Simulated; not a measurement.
# TbAl2Ge2, r2SCAN: a self-consistent calculation at fixed positions

Program: an electronic-structure code (development build), plane waves with its own PAW datasets. The cell is strained, with displaced atoms. It was generated, and needn't be a real material.

## Input

Lengths are in Å, energies in eV and positions fractional. Keys for the starting density, mixing and convergence are left out.

```yaml
crystal:
  lattice:
    - [4.290212, 0.040986, -0.086021]
    - [-2.109611, 3.612781, 0.063471]
    - [-0.135202, 0.037133, 6.710367]
  atoms:
    - { symbol: Tb, position: [0.987534, 0.001305, 0.986031] }
    - { symbol: Al, position: [0.337784, 0.631026, 0.633131] }
    - { symbol: Al, position: [0.669487, 0.340888, 0.360526] }
    - { symbol: Ge, position: [0.319472, 0.668063, 0.253562] }
    - { symbol: Ge, position: [0.664092, 0.322203, 0.751002] }
kpoints:
  mp_grid: { grid: [5, 5, 3], shift: [0.5, 0.0, 0.5] }
magnetization:
  spin_polarized: true
scf:
  occupations: { method: gaussian, width: 0.0622 }
hamiltonian:
  pseudopotentials: { kind: paw }
  xc: r2scan
basis:
  ecutwfc: 500
```

## Result

- Free energy: -19645.7817 eV per cell, -3929.1563 eV per atom (its zero depends on the PAW datasets)
- Energy extrapolated to zero smearing: -19645.7793 eV per cell
- Valence electrons: 53
- k-points at the start of the run: 38
- Spin: collinear
- Total spin moment of the cell: about 6.0 μB

Electrons near each atom are the smooth valence density's integral over a sphere (radii in Å: Tb 1.40, Al 1.40, Ge 1.40). The spheres may overlap, only waves up to 11 Å⁻¹ are summed, and the values aren't ionic charges. The spin moments are the program's own, from other spheres that don't overlap.

| Atom | Electrons | Spin moment, μB |
|---|---|---|
| Tb 1 | 16.74 | 5.92 |
| Al 2 | 2.14 | -0.01 |
| Al 3 | 2.12 | -0.01 |
| Ge 4 | 13.26 | -0.02 |
| Ge 5 | 13.30 | -0.02 |

Long-wave Fourier components of the smooth valence density, as the integral over the cell of the density times exp(-iG·r), in electrons:

| h k l | d, Å | Re | Im |
|---|---|---|---|
| 0 0 1 | 6.706 | 13.7 | 1.43 |
| 1 0 0 | 3.724 | 2.07 | 0.53 |
| 1 -1 0 | 3.661 | 0.27 | 0.97 |
| 0 1 0 | 3.633 | 1.97 | -0.52 |
| 0 0 2 | 3.353 | -8.68 | 2.78 |
| 1 0 -1 | 3.297 | 30.1 | 1.11 |
| 1 -1 -1 | 3.269 | -3.33 | -0.78 |
| 1 0 1 | 3.216 | -4.68 | 1.34 |
| 0 1 1 | 3.210 | 29.8 | 1.22 |
| 0 1 -1 | 3.179 | -4.61 | -1.87 |
| 1 -1 1 | 3.160 | 27.8 | 2.26 |
| 1 0 -2 | 2.529 | 18.0 | -0.35 |
| 1 -1 -2 | 2.524 | 19.7 | -0.33 |
| 0 1 2 | 2.478 | 17.5 | 1.67 |

This state isn't known to be the ground state. An open f shell has many self-consistent states, and a run often ends in a higher one.
